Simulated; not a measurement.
# Nb3Ta3Si3, PBE: a self-consistent calculation at fixed positions

Program: an electronic-structure code (development build), plane waves with its own PAW datasets. The cell is a known structure type with other elements put in, at an estimated volume. It was generated, and needn't be a real material.

## Input

Lengths are in Å, energies in eV and positions fractional. Keys for the starting density, mixing and convergence are left out.

```yaml
crystal:
  lattice:
    - [6.643515, 0.0, 0.0]
    - [-3.321757, 5.753454, 0.0]
    - [0.0, 0.0, 3.678991]
  atoms:
    - { symbol: Nb, position: [0.589, 0.0, 0.5] }
    - { symbol: Nb, position: [0.411, 0.411, 0.5] }
    - { symbol: Nb, position: [0.0, 0.589, 0.5] }
    - { symbol: Ta, position: [0.242, 0.0, 0.0] }
    - { symbol: Ta, position: [0.758, 0.758, 0.0] }
    - { symbol: Ta, position: [0.0, 0.242, 0.0] }
    - { symbol: Si, position: [0.3333, 0.6667, 0.0] }
    - { symbol: Si, position: [0.6667, 0.3333, 0.0] }
    - { symbol: Si, position: [0.0, 0.0, 0.5] }
kpoints:
  mp_grid: { grid: [3, 3, 5], shift: [0.0, 0.0, 0.5] }
magnetization:
  spin_polarized: false
scf:
  occupations: { method: gaussian, width: 0.0183 }
  lower_state_search: "off"
hamiltonian:
  pseudopotentials: { kind: paw }
  xc: pbe
basis:
  ecutwfc: 420
```

## Result

- Free energy: -45364.1559 eV per cell, -5040.4618 eV per atom (its zero depends on the PAW datasets)
- Energy extrapolated to zero smearing: -45364.1555 eV per cell
- Valence electrons: 90
- k-points at the start of the run: 12
- Spin: not polarised

Electrons near each atom are the smooth valence density's integral over a sphere (radii in Å: Nb 1.40, Ta 1.40, Si 1.40). The spheres may overlap, only waves up to 11 Å⁻¹ are summed, and the values aren't ionic charges.

| Atom | Electrons |
|---|---|
| Nb 1 | 11.43 |
| Nb 2 | 11.43 |
| Nb 3 | 11.43 |
| Ta 4 | 11.65 |
| Ta 5 | 11.65 |
| Ta 6 | 11.65 |
| Si 7 | 3.92 |
| Si 8 | 3.92 |
| Si 9 | 4.55 |

Long-wave Fourier components of the smooth valence density, as its integral over the cell times exp(-iG·r), in electrons:

| h k l | d, Å | Re | Im |
|---|---|---|---|
| 0 1 0 | 5.753 | 4.30 | 0.00 |
| 1 0 0 | 5.753 | 4.30 | 0.00 |
| 1 -1 0 | 5.753 | 4.29 | 0.00 |
| 0 0 1 | 3.679 | 1.45 | 0.00 |
| 1 1 0 | 3.322 | -11.7 | 0.82 |
| 1 -2 0 | 3.322 | -11.7 | 0.82 |
| 2 -1 0 | 3.322 | -11.7 | -0.82 |
| 0 1 1 | 3.099 | 10.0 | 0.00 |
| 0 1 -1 | 3.099 | 10.0 | 0.00 |
| 1 0 1 | 3.099 | 10.0 | 0.00 |
| 1 0 -1 | 3.099 | 10.0 | 0.00 |
| 1 -1 1 | 3.099 | 10.0 | 0.00 |
| 1 -1 -1 | 3.099 | 10.0 | 0.00 |
| 0 2 0 | 2.877 | 5.95 | 0.00 |

This state isn't known to be the ground state.
